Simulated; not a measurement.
# Al2Pr2, PBE with spin-orbit coupling: a self-consistent calculation at fixed positions

Program: an electronic-structure code (development build), plane waves with its own PAW datasets. The cell is a crystal's, with a point defect. It was generated, and needn't be a real material.

## Input

Lengths are in Å, energies in eV and positions fractional. Keys for the starting density, mixing and convergence are left out.

```yaml
crystal:
  lattice:
    - [-0.01344, 4.774073, -0.011839]
    - [4.769853, -0.01344, -0.027011]
    - [2.412867, 2.395508, -6.150088]
  atoms:
    - { symbol: Al, position: [0.758778, 0.216479, 0.514009] }
    - { symbol: Al, position: [0.244142, 0.7579, 0.464721] }
    - { symbol: Pr, position: [0.36716, 0.317492, 0.276679], spin: 2, spin_axis: [0.34335, 0.34088, -0.87516] }
    - { symbol: Pr, position: [0.600794, 0.685208, 0.755838], spin: 2, spin_axis: [0.34335, 0.34088, -0.87516] }
kpoints:
  mp_grid: { grid: [4, 4, 3], shift: [0.0, 0.5, 0.0] }
magnetization:
  noncollinear: true
  spin_orbit: true
scf:
  occupations: { method: gaussian, width: 0.1646 }
hamiltonian:
  pseudopotentials: { kind: paw_fr }
  xc: pbe
basis:
  ecutwfc: 420
```

## Result

- Free energy: -14952.9674 eV per cell, -3738.2419 eV per atom (its zero depends on the PAW datasets)
- Energy extrapolated to zero smearing: -14952.8798 eV per cell
- Valence electrons: 32
- k-points at the start of the run: 48
- Spin: spinor wavefunctions
- Total spin moment of the cell: about (2.9, 4.1, 0.2) μB

Electrons near each atom are the smooth valence density's integral over a sphere (radii in Å: Al 1.40, Pr 1.40). The spheres may overlap, only waves up to 11 Å⁻¹ are summed, and the values aren't ionic charges. The spin moments are the program's own, under a smooth weight round each atom that overlaps its neighbours', so an atom can show some of a neighbour's spin and they needn't add up to the total.

| Atom | Electrons | Spin moment (x, y, z), μB |
|---|---|---|
| Al 1 | 2.29 | 0.04, 0.07, 0.00 |
| Al 2 | 2.20 | 0.03, 0.05, 0.00 |
| Pr 3 | 10.72 | 1.11, 1.55, 0.04 |
| Pr 4 | 10.63 | 1.16, 1.63, 0.10 |

Long-wave Fourier components of the smooth valence density, as its integral over the cell times exp(-iG·r), in electrons:

| h k l | d, Å | Re | Im |
|---|---|---|---|
| 0 0 1 | 6.130 | -5.67 | -0.18 |
| 0 1 1 | 4.462 | -14.9 | 1.70 |
| 1 0 1 | 4.456 | -11.1 | 0.00 |
| 1 0 0 | 4.441 | -12.4 | -1.29 |
| 0 1 0 | 4.428 | -6.16 | 0.05 |
| 1 -1 0 | 3.384 | 10.4 | 1.49 |
| 1 1 1 | 3.365 | 11.2 | -0.36 |
| 0 1 2 | 3.121 | 5.99 | -1.44 |
| 1 0 2 | 3.112 | 10.1 | -0.95 |
| 1 0 -1 | 3.097 | 8.42 | 1.70 |
| 0 1 -1 | 3.086 | 10.3 | 1.00 |
| 0 0 2 | 3.065 | -10.3 | 2.41 |
| 1 -1 -1 | 2.968 | 4.77 | 0.60 |
| 1 1 2 | 2.964 | 3.05 | 0.00 |

This state isn't known to be the ground state. An open f shell has many self-consistent states, and a run often ends in a higher one.
